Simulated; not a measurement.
# F6MoNa, PBE: a self-consistent calculation at fixed positions

Program: an electronic-structure code (development build), plane waves with its own PAW datasets. The cell is strained, with displaced atoms. It was generated, and needn't be a real material.

## Input

Lengths are in Å, energies in eV and positions fractional. Keys for the starting density, mixing and convergence are left out.

```yaml
crystal:
  lattice:
    - [-0.082394, 4.099425, 4.025568]
    - [4.070049, -0.064597, 4.007771]
    - [4.087916, 4.099494, -0.082464]
  atoms:
    - { symbol: F, position: [0.787787, 0.189587, 0.218605] }
    - { symbol: F, position: [0.185257, 0.768071, 0.245329] }
    - { symbol: F, position: [0.208572, 0.791833, 0.772719] }
    - { symbol: F, position: [0.80671, 0.230462, 0.754054] }
    - { symbol: F, position: [0.217564, 0.231101, 0.737661] }
    - { symbol: F, position: [0.815653, 0.780885, 0.234386] }
    - { symbol: Mo, position: [0.000423, 0.982791, 0.012225] }
    - { symbol: Na, position: [0.492389, 0.527156, 0.514251] }
kpoints:
  mp_grid: { grid: [4, 4, 4], shift: [0.5, 0.0, 0.5] }
magnetization:
  spin_polarized: false
scf:
  occupations: { method: fermi_dirac }
  lower_state_search: "off"
hamiltonian:
  pseudopotentials: { kind: paw }
  xc: pbe
basis:
  ecutwfc: 420
```

## Result

- Free energy: -11292.9523 eV per cell, -1411.6190 eV per atom (its zero depends on the PAW datasets)
- Energy extrapolated to zero smearing: -11292.8383 eV per cell
- Valence electrons: 65
- k-points at the start of the run: 32
- Spin: not polarised

Electrons near each atom are the smooth valence density's integral over a sphere (radii in Å: F 0.96, Mo 1.40, Na 1.40). The spheres may overlap, only waves up to 11 Å⁻¹ are summed, and the values aren't ionic charges.

| Atom | Electrons |
|---|---|
| F 1 | 6.88 |
| F 2 | 6.86 |
| F 3 | 6.83 |
| F 4 | 6.77 |
| F 5 | 6.75 |
| F 6 | 7.05 |
| Mo 7 | 16.10 |
| Na 8 | 8.33 |

Long-wave Fourier components of the smooth valence density, as the integral over the cell of the density times exp(-iG·r), in electrons:

| h k l | d, Å | Re | Im |
|---|---|---|---|
| 0 0 1 | 4.777 | 5.31 | 0.22 |
| 1 0 0 | 4.775 | 14.5 | -0.76 |
| 0 1 0 | 4.747 | 10.3 | 2.38 |
| 1 1 1 | 4.649 | 15.1 | 1.94 |
| 1 0 1 | 4.131 | 29.6 | -1.05 |
| 0 1 1 | 4.119 | 30.4 | -1.81 |
| 1 1 0 | 4.057 | 30.0 | 2.85 |
| 1 -1 0 | 2.940 | 5.81 | 0.14 |
| 1 0 -1 | 2.927 | 4.08 | 3.82 |
| 0 1 -1 | 2.918 | 3.18 | 2.47 |
| 1 1 2 | 2.894 | 3.23 | -3.55 |
| 2 1 1 | 2.871 | 8.21 | 1.00 |
| 1 2 1 | 2.855 | 6.04 | -1.70 |
| 1 -1 -1 | 2.505 | -0.24 | -1.73 |

This state isn't known to be the ground state.
